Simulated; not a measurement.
# Bi2Ba2S8B2, r2SCAN: a self-consistent calculation at fixed positions

Program: an electronic-structure code (development build), plane waves with its own PAW datasets. The cell is strained, with displaced atoms. It was generated, and needn't be a real material.

## Input

Lengths are in Å, energies in eV and positions fractional. Keys for the starting density, mixing and convergence are left out.

```yaml
crystal:
  lattice:
    - [-0.014394, 6.309926, -0.008684]
    - [7.420259, -3.172235, -0.045488]
    - [1.5532, 0.006792, -7.448289]
  atoms:
    - { symbol: Bi, position: [0.45702, 0.912552, 0.268984] }
    - { symbol: Bi, position: [0.543501, 0.101901, 0.743412] }
    - { symbol: Ba, position: [0.824368, 0.636075, 0.703715] }
    - { symbol: Ba, position: [0.153702, 0.356744, 0.31835] }
    - { symbol: S, position: [0.303033, 0.673215, 0.567059] }
    - { symbol: S, position: [0.669868, 0.325489, 0.442243] }
    - { symbol: S, position: [0.955757, 0.932038, 0.3257] }
    - { symbol: S, position: [0.060034, 0.081969, 0.666271] }
    - { symbol: S, position: [0.631453, 0.723508, 0.072717] }
    - { symbol: S, position: [0.883221, 0.269175, 0.938594] }
    - { symbol: S, position: [0.380746, 0.286779, 0.928183] }
    - { symbol: S, position: [0.105474, 0.710355, 0.060011] }
    - { symbol: B, position: [0.93231, 0.812281, 0.138019] }
    - { symbol: B, position: [0.083533, 0.205351, 0.845378] }
kpoints:
  mp_grid: { grid: [3, 3, 3], shift: [0.0, 0.5, 0.5] }
magnetization:
  spin_polarized: true
scf:
  occupations: { method: fermi_dirac, width: 0.0166 }
hamiltonian:
  pseudopotentials: { kind: paw }
  xc: r2scan
basis:
  ecutwfc: 500
```

## Result

- Free energy: -44325.2928 eV per cell, -3166.0923 eV per atom (its zero depends on the PAW datasets)
- Energy extrapolated to zero smearing: -44325.2928 eV per cell
- Valence electrons: 104
- k-points at the start of the run: 14
- Spin: collinear, with every site's spin moment under 0.01 μB

Electrons near each atom are the smooth valence density's integral over a sphere (radii in Å: Bi 1.40, Ba 1.40, S 1.32, B 1.15). The spheres may overlap, only waves up to 11 Å⁻¹ are summed, and the values aren't ionic charges.

| Atom | Electrons |
|---|---|
| Bi 1 | 12.58 |
| Bi 2 | 12.67 |
| Ba 3 | 7.33 |
| Ba 4 | 7.34 |
| S 5 | 5.26 |
| S 6 | 5.29 |
| S 7 | 5.48 |
| S 8 | 5.54 |
| S 9 | 5.45 |
| S 10 | 5.60 |
| S 11 | 5.45 |
| S 12 | 5.54 |
| B 13 | 3.28 |
| B 14 | 3.35 |

Long-wave Fourier components of the smooth valence density, as the integral over the cell of the density times exp(-iG·r), in electrons:

| h k l | d, Å | Re | Im |
|---|---|---|---|
| 0 0 1 | 7.438 | -0.32 | 0.81 |
| 0 1 0 | 7.247 | 13.6 | -1.75 |
| 0 1 1 | 5.842 | 14.3 | -0.59 |
| 1 -1 0 | 5.796 | -10.7 | -1.16 |
| 1 0 0 | 5.775 | -6.23 | 0.05 |
| 1 0 1 | 4.765 | -6.34 | 0.86 |
| 1 -1 -1 | 4.764 | -8.40 | -0.94 |
| 0 1 -1 | 4.717 | -14.9 | 2.01 |
| 1 -1 1 | 4.401 | 14.3 | -0.05 |
| 1 0 -1 | 4.381 | 9.03 | 2.26 |
| 1 -2 0 | 3.845 | -9.89 | -0.10 |
| 1 1 0 | 3.826 | -10.7 | 0.54 |
| 0 0 2 | 3.719 | -15.9 | 1.90 |
| 1 -2 -1 | 3.674 | -11.5 | -1.09 |

This state isn't known to be the ground state.
